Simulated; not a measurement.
# Tb2Mg6, PBE +U: a self-consistent calculation at fixed positions

Program: an electronic-structure code (development build), plane waves with its own PAW datasets. The cell is a known structure type with other elements put in, at an estimated volume. It was generated, and needn't be a real material.

## Input

Lengths are in Å, energies in eV and positions fractional. Keys for the starting density, mixing and convergence are left out.

```yaml
crystal:
  lattice:
    - [3.63195233, 3.63195233, 7.26390466]
    - [-3.63195233, 3.63195233, 0.0]
    - [3.63195233, 3.63195233, 0.0]
  atoms:
    - { symbol: Tb, position: [0.0, 0.0, 0.0], spin: 6.0 }
    - { symbol: Tb, position: [0.5, 0.5, 0.0], spin: -6.0 }
    - { symbol: Mg, position: [0.25, 0.0, 0.25], spin: 0.0 }
    - { symbol: Mg, position: [0.75, 0.5, 0.25], spin: 0.0 }
    - { symbol: Mg, position: [0.25, 0.5, 0.75], spin: 0.0 }
    - { symbol: Mg, position: [0.75, 0.0, 0.75], spin: 0.0 }
    - { symbol: Mg, position: [0.0, 0.5, 0.5], spin: 0.0 }
    - { symbol: Mg, position: [0.5, 0.0, 0.5], spin: 0.0 }
kpoints:
  mp_grid: { grid: [3, 4, 4], shift: [0.5, 0.5, 0.5] }
magnetization:
  spin_polarized: true
scf:
  occupations: { method: fermi_dirac }
hamiltonian:
  pseudopotentials: { kind: paw }
  xc: pbe
  hubbard:
    projectors: all-electron-ortho-atomic
    sites: [{ species: Tb, l: f, u_eff: 2.58 }]
basis:
  ecutwfc: 420
```

## Result

- Free energy: -31430.4369 eV per cell, -3928.8046 eV per atom (its zero depends on the PAW datasets)
- Energy extrapolated to zero smearing: -31430.3456 eV per cell
- Valence electrons: 98
- k-points at the start of the run: 12
- Spin: collinear
- Total spin moment of the cell: about 0.0 μB

Electrons near each atom are the smooth valence density's integral over a sphere (radii in Å: Tb 1.40, Mg 1.40). The spheres may overlap, only waves up to 11 Å⁻¹ are summed, and the values aren't ionic charges. The spin moments are the program's own, from other spheres that don't overlap.

| Atom | Electrons | Spin moment, μB |
|---|---|---|
| Tb 1 | 16.76 | 6.12 |
| Tb 2 | 16.76 | -6.12 |
| Mg 3 | 8.98 | 0.00 |
| Mg 4 | 8.98 | 0.00 |
| Mg 5 | 8.98 | 0.00 |
| Mg 6 | 8.98 | 0.00 |
| Mg 7 | 8.90 | 0.00 |
| Mg 8 | 8.90 | 0.00 |

Long-wave Fourier components of the smooth valence density, as its integral over the cell times exp(-iG·r), in electrons:

| h k l | d, Å | Re | Im |
|---|---|---|---|
| 0 0 1 | 4.194 | 12.1 | 0.00 |
| 1 1 0 | 4.194 | 12.1 | 0.00 |
| 1 -1 0 | 4.194 | 12.1 | 0.00 |
| 2 0 1 | 4.194 | 12.1 | 0.00 |
| 1 1 1 | 3.632 | 10.7 | 0.00 |
| 1 -1 1 | 3.632 | 10.7 | 0.00 |
| 2 0 0 | 3.632 | 10.7 | 0.00 |
| 0 2 0 | 2.568 | 59.5 | 0.00 |
| 1 1 -1 | 2.568 | 59.4 | 0.00 |
| 1 -1 -1 | 2.568 | 59.4 | 0.00 |
| 2 0 2 | 2.568 | 59.5 | 0.00 |
| 3 1 1 | 2.568 | 59.4 | 0.00 |
| 3 -1 1 | 2.568 | 59.4 | 0.00 |
| 2 0 -1 | 2.190 | 5.04 | 0.00 |

This state isn't known to be the ground state. An open f shell has many self-consistent states, and a run often ends in a higher one.
